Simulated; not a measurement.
# Ga2Tl2S4, r2SCAN: a self-consistent calculation at fixed positions

Program: an electronic-structure code (development build), plane waves with its own PAW datasets. The cell is a known structure type with other elements put in, at an estimated volume. It was generated, and needn't be a real material.

## Input

Lengths are in Å, energies in eV and positions fractional. Keys for the starting density, mixing and convergence are left out.

```yaml
crystal:
  lattice:
    - [3.524963, 5.797586, 0.0]
    - [3.524963, -5.797586, 0.0]
    - [2.189833, 0.0, -5.158916]
  atoms:
    - { symbol: Ga, position: [0.9967, 0.0033, 0.75] }
    - { symbol: Ga, position: [0.0033, 0.9967, 0.25] }
    - { symbol: Tl, position: [0.3547, 0.6453, 0.75] }
    - { symbol: Tl, position: [0.6453, 0.3547, 0.25] }
    - { symbol: S, position: [0.28, 0.08, 0.908] }
    - { symbol: S, position: [0.92, 0.72, 0.592] }
    - { symbol: S, position: [0.72, 0.92, 0.092] }
    - { symbol: S, position: [0.08, 0.28, 0.408] }
kpoints:
  mp_grid: { grid: [3, 3, 4], shift: [0.0, 0.0, 0.0] }
magnetization:
  spin_polarized: false
scf:
  occupations: { method: cold, width: 0.1627 }
  lower_state_search: "off"
hamiltonian:
  pseudopotentials: { kind: paw }
  xc: r2scan
basis:
  ecutwfc: 500
```

## Result

- Free energy: -34125.7418 eV per cell, -4265.7177 eV per atom (its zero depends on the PAW datasets)
- Energy extrapolated to zero smearing: -34125.7418 eV per cell
- Valence electrons: 76
- k-points at the start of the run: 14
- Spin: not polarised

Electrons near each atom are the smooth valence density's integral over a sphere (radii in Å: Ga 1.40, Tl 1.40, S 1.32). The spheres may overlap, only waves up to 11 Å⁻¹ are summed, and the values aren't ionic charges.

| Atom | Electrons |
|---|---|
| Ga 1 | 12.90 |
| Ga 2 | 12.90 |
| Tl 3 | 11.08 |
| Tl 4 | 11.08 |
| S 5 | 5.53 |
| S 6 | 5.53 |
| S 7 | 5.53 |
| S 8 | 5.53 |

Long-wave Fourier components of the smooth valence density, as its integral over the cell times exp(-iG·r), in electrons:

| h k l | d, Å | Re | Im |
|---|---|---|---|
| 1 -1 0 | 5.798 | 23.6 | 0.00 |
| 0 1 0 | 5.663 | 16.6 | 0.00 |
| 1 0 0 | 5.663 | 16.6 | 0.00 |
| 0 1 1 | 4.692 | -9.31 | 0.00 |
| 1 0 1 | 4.692 | 9.31 | 0.00 |
| 1 -1 1 | 3.854 | -9.60 | 0.00 |
| 1 -1 -1 | 3.854 | 9.60 | 0.00 |
| 1 -2 0 | 3.321 | 31.3 | 0.00 |
| 2 -1 0 | 3.321 | 31.3 | 0.00 |
| 0 1 -1 | 3.295 | 18.9 | 0.00 |
| 1 0 -1 | 3.295 | -18.9 | 0.00 |
| 1 1 0 | 3.245 | 26.3 | 0.00 |
| 1 -2 -1 | 3.087 | 1.13 | 0.00 |
| 2 -1 1 | 3.087 | -1.13 | 0.00 |

This state isn't known to be the ground state.
